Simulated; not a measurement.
# CsMn2P2F2Ba2O2Pd, a composed functional: a self-consistent calculation at fixed positions

Program: an electronic-structure code (development build), plane waves with its own PAW datasets. The cell is a stack of two films. It was generated, and needn't be a real material.

## Input

Lengths are in Å, energies in eV and positions fractional. Keys for the starting density, mixing and convergence are left out.

```yaml
crystal:
  lattice:
    - [4.022401, 0.071303, 0.017387]
    - [1.866033, -7.999256, -0.20041]
    - [0.032985, 0.194848, 7.722392]
  atoms:
    - { symbol: Cs, position: [0.162901, 0.327674, 0.235815] }
    - { symbol: Mn, position: [0.917998, 0.864356, 0.33824], spin: 4.5 }
    - { symbol: Mn, position: [0.459998, 0.782137, 0.113923], spin: 4.5 }
    - { symbol: P, position: [0.504901, 0.735739, 0.359021] }
    - { symbol: P, position: [0.822148, 0.96079, 0.083668] }
    - { symbol: F, position: [0.519828, 0.787113, 0.64315] }
    - { symbol: F, position: [0.092969, 0.670367, 0.892023] }
    - { symbol: Ba, position: [0.689024, 0.522041, 0.710085] }
    - { symbol: Ba, position: [0.020044, 0.942866, 0.767372] }
    - { symbol: O, position: [0.291827, 0.364555, 0.544221] }
    - { symbol: O, position: [0.777715, 0.216552, 0.752014] }
    - { symbol: Pd, position: [0.363314, 0.218331, 0.750461], spin: 1.0 }
kpoints:
  mp_grid: { grid: [5, 3, 3], shift: [0.5, 0.0, 0.5] }
magnetization:
  spin_polarized: true
scf:
  occupations: { method: fermi_dirac, width: 0.0755 }
hamiltonian:
  pseudopotentials: { kind: paw }
  xc: { exchange: rpbe, correlation: lda }
basis:
  ecutwfc: 420
```

## Result

- Free energy: -37023.7372 eV per cell, -3085.3114 eV per atom (its zero depends on the PAW datasets)
- Energy extrapolated to zero smearing: -37023.6842 eV per cell
- Valence electrons: 113
- k-points at the start of the run: 23
- Spin: collinear
- Total spin moment of the cell: about 0.6 μB

Electrons near each atom are the smooth valence density's integral over a sphere (radii in Å: Cs 1.40, Mn 1.40, P 1.39, F 0.96, Ba 1.40, O 0.95, Pd 1.40). The spheres may overlap, only waves up to 11 Å⁻¹ are summed, and the values aren't ionic charges. The spin moments are the program's own, from other spheres that don't overlap.

| Atom | Electrons | Spin moment, μB |
|---|---|---|
| Cs 1 | 6.76 | 0.00 |
| Mn 2 | 14.75 | 2.81 |
| Mn 3 | 14.79 | -2.41 |
| P 4 | 5.32 | 0.01 |
| P 5 | 4.92 | 0.03 |
| F 6 | 6.83 | 0.01 |
| F 7 | 6.74 | -0.01 |
| Ba 8 | 7.57 | 0.00 |
| Ba 9 | 7.75 | 0.01 |
| O 10 | 5.63 | 0.00 |
| O 11 | 5.97 | 0.01 |
| Pd 12 | 18.11 | 0.01 |

Long-wave Fourier components of the smooth valence density, as its integral over the cell times exp(-iG·r), in electrons:

| h k l | d, Å | Re | Im |
|---|---|---|---|
| 0 1 0 | 8.023 | 11.0 | 13.3 |
| 0 0 1 | 7.715 | -0.71 | 15.8 |
| 0 1 -1 | 5.708 | -21.6 | 12.7 |
| 0 1 1 | 5.425 | 28.1 | 1.39 |
| 0 2 0 | 4.012 | -33.5 | 18.8 |
| 1 0 0 | 3.933 | -7.44 | -7.22 |
| 1 1 0 | 3.868 | -5.97 | 7.34 |
| 0 0 2 | 3.857 | -31.4 | -5.48 |
| 0 2 -1 | 3.636 | -24.6 | -7.06 |
| 0 1 -2 | 3.548 | -6.98 | 9.71 |
| 1 0 1 | 3.532 | 3.99 | -11.3 |
| 0 2 1 | 3.487 | 17.7 | -14.5 |
| 1 0 -1 | 3.476 | -6.00 | 5.48 |
| 1 1 -1 | 3.465 | 6.46 | -3.61 |

This state isn't known to be the ground state.
